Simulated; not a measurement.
# Cl8Te8Au12Cu, revPBE: a self-consistent calculation at fixed positions

Program: an electronic-structure code (development build), plane waves with its own PAW datasets. The cell is a crystal's, with a point defect. It was generated, and needn't be a real material.

## Input

Lengths are in Å, energies in eV and positions fractional. Keys for the starting density, mixing and convergence are left out.

```yaml
crystal:
  lattice:
    - [-0.416423, 8.911207, 8.983776]
    - [4.47595, -4.538651, 4.366724]
    - [4.492494, 4.338712, -4.583208]
  atoms:
    - { symbol: Cl, position: [0.046258, 0.99813, 0.999444] }
    - { symbol: Cl, position: [0.526271, 0.542447, 0.532657] }
    - { symbol: Cl, position: [0.256496, 0.737976, 0.209211] }
    - { symbol: Cl, position: [0.76395, 0.254815, 0.678634] }
    - { symbol: Cl, position: [0.216683, 0.274544, 0.791809] }
    - { symbol: Cl, position: [0.722212, 0.740605, 0.307116] }
    - { symbol: Cl, position: [0.01807, 0.460152, 0.520644] }
    - { symbol: Cl, position: [0.514279, 0.930716, 0.006088] }
    - { symbol: Te, position: [0.295162, 0.275554, 0.243266] }
    - { symbol: Te, position: [0.788532, 0.817298, 0.758514] }
    - { symbol: Te, position: [0.24465, 0.746305, 0.699011] }
    - { symbol: Te, position: [0.737062, 0.253212, 0.214955] }
    - { symbol: Te, position: [0.485881, 0.014716, 0.522001] }
    - { symbol: Te, position: [0.971436, 0.514362, 0.011677] }
    - { symbol: Te, position: [0.988313, 0.921499, 0.492775] }
    - { symbol: Te, position: [0.51384, 0.45528, 0.018363] }
    - { symbol: Au, position: [0.123456, 0.445778, 0.191786] }
    - { symbol: Au, position: [0.60506, 0.917959, 0.652519] }
    - { symbol: Au, position: [0.377843, 0.535564, 0.802452] }
    - { symbol: Au, position: [0.881977, 0.041156, 0.324108] }
    - { symbol: Au, position: [0.189401, 0.105943, 0.409828] }
    - { symbol: Au, position: [0.657433, 0.578044, 0.909288] }
    - { symbol: Au, position: [0.092333, 0.635943, 0.862462] }
    - { symbol: Au, position: [0.606769, 0.194626, 0.34082] }
    - { symbol: Au, position: [0.279121, 0.03161, 0.952832] }
    - { symbol: Au, position: [0.780097, 0.534068, 0.485185] }
    - { symbol: Au, position: [0.459442, 0.723529, 0.299483] }
    - { symbol: Au, position: [0.956183, 0.223553, 0.767923] }
    - { symbol: Cu, position: [0.179635, 0.809876, 0.449074] }
kpoints:
  mp_grid: { grid: [2, 3, 3], shift: [0.0, 0.5, 0.0] }
magnetization:
  spin_polarized: false
scf:
  occupations: { method: fermi_dirac }
  lower_state_search: "off"
hamiltonian:
  pseudopotentials: { kind: paw }
  xc: revpbe
basis:
  ecutwfc: 420
```

## Result

- Free energy: -229075.4451 eV per cell, -7899.1533 eV per atom (its zero depends on the PAW datasets)
- Energy extrapolated to zero smearing: -229075.0144 eV per cell
- Valence electrons: 431
- k-points at the start of the run: 10
- Spin: not polarised

Electrons near each atom are the smooth valence density's integral over a sphere (radii in Å: Cl 1.28, Te 1.40, Au 1.40, Cu 1.40). The spheres may overlap, only waves up to 11 Å⁻¹ are summed, and the values aren't ionic charges.

| Atom | Electrons |
|---|---|
| Cl 1 | 6.09 |
| Cl 2 | 6.14 |
| Cl 3 | 6.33 |
| Cl 4 | 6.13 |
| Cl 5 | 6.11 |
| Cl 6 | 6.13 |
| Cl 7 | 6.11 |
| Cl 8 | 6.09 |
| Te 9 | 14.31 |
| Te 10 | 14.16 |
| Te 11 | 14.45 |
| Te 12 | 14.86 |
| Te 13 | 14.95 |
| Te 14 | 14.53 |
| Te 15 | 14.39 |
| Te 16 | 14.33 |
| Au 17 | 17.85 |
| Au 18 | 18.33 |
| Au 19 | 17.77 |
| Au 20 | 18.01 |
| Au 21 | 17.84 |
| Au 22 | 17.85 |
| Au 23 | 17.99 |
| Au 24 | 18.30 |
| Au 25 | 18.02 |
| Au 26 | 17.91 |
| Au 27 | 17.99 |
| Au 28 | 17.90 |
| Cu 29 | 19.15 |

Long-wave Fourier components of the smooth valence density, as its integral over the cell times exp(-iG·r), in electrons:

| h k l | d, Å | Re | Im |
|---|---|---|---|
| 1 0 0 | 12.633 | 3.45 | -15.8 |
| 0 0 1 | 7.307 | -26.6 | -4.06 |
| 0 1 0 | 7.292 | -2.07 | 17.9 |
| 1 0 -1 | 6.491 | 3.83 | -25.2 |
| 1 -1 0 | 6.453 | -12.6 | 6.39 |
| 2 0 0 | 6.316 | -13.2 | -35.9 |
| 0 1 -1 | 6.303 | -19.4 | -0.16 |
| 1 1 0 | 6.186 | 17.6 | -19.0 |
| 1 0 1 | 6.172 | -6.67 | -12.4 |
| 1 1 -1 | 5.658 | -21.5 | 9.15 |
| 1 -1 1 | 5.622 | 0.51 | 8.12 |
| 2 0 -1 | 4.923 | 21.8 | -2.71 |
| 2 -1 0 | 4.894 | -19.5 | 5.30 |
| 2 1 0 | 4.663 | 2.80 | 8.85 |

This state isn't known to be the ground state.
